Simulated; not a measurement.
# Ir2Se2, BLYP: a self-consistent calculation at fixed positions

Program: an electronic-structure code (development build), plane waves with its own PAW datasets. The cell is a known structure type with other elements put in, at an estimated volume. It was generated, and needn't be a real material.

## Input

Lengths are in Å, energies in eV and positions fractional. Keys for the starting density, mixing and convergence are left out.

```yaml
crystal:
  lattice:
    - [5.04501604, 0.0, 0.0]
    - [0.0, 5.04501604, 0.0]
    - [0.0, 0.0, 6.27428491]
  atoms:
    - { symbol: Ir, position: [0.0, 0.5, 0.0] }
    - { symbol: Ir, position: [0.5, 0.0, 0.5] }
    - { symbol: Se, position: [0.0, 0.0, 0.25] }
    - { symbol: Se, position: [0.0, 0.0, 0.75] }
kpoints:
  mp_grid: { grid: [4, 4, 3], shift: [0.5, 0.5, 0.5] }
magnetization:
  spin_polarized: false
scf:
  occupations: { method: fermi_dirac }
  lower_state_search: "off"
hamiltonian:
  pseudopotentials: { kind: paw }
  xc: blyp
basis:
  ecutwfc: 420
```

## Result

- Free energy: -34875.4722 eV per cell, -8718.8681 eV per atom (its zero depends on the PAW datasets)
- Energy extrapolated to zero smearing: -34875.2524 eV per cell
- Valence electrons: 66
- k-points at the start of the run: 6
- Spin: not polarised

Electrons near each atom are the smooth valence density's integral over a sphere (radii in Å: Ir 1.40, Se 1.40). The spheres may overlap, only waves up to 11 Å⁻¹ are summed, and the values aren't ionic charges.

| Atom | Electrons |
|---|---|
| Ir 1 | 15.32 |
| Ir 2 | 15.32 |
| Se 3 | 14.65 |
| Se 4 | 14.65 |

Long-wave Fourier components of the smooth valence density, as its integral over the cell times exp(-iG·r), in electrons:

| h k l | d, Å | Re | Im |
|---|---|---|---|
| 0 1 0 | 5.045 | 27.1 | 0.00 |
| 1 0 0 | 5.045 | 27.1 | 0.00 |
| 0 1 1 | 3.932 | -24.4 | 0.00 |
| 0 1 -1 | 3.932 | -24.4 | 0.00 |
| 1 0 1 | 3.932 | 24.4 | 0.00 |
| 1 0 -1 | 3.932 | 24.4 | 0.00 |
| 1 1 0 | 3.567 | 0.89 | 0.00 |
| 1 -1 0 | 3.567 | 0.89 | 0.00 |
| 0 0 2 | 3.137 | -1.62 | 0.00 |
| 0 1 2 | 2.664 | -19.9 | 0.00 |
| 0 1 -2 | 2.664 | -19.9 | 0.00 |
| 1 0 2 | 2.664 | -19.9 | 0.00 |
| 1 0 -2 | 2.664 | -19.9 | 0.00 |
| 0 2 0 | 2.522 | 35.4 | 0.00 |

This state isn't known to be the ground state.
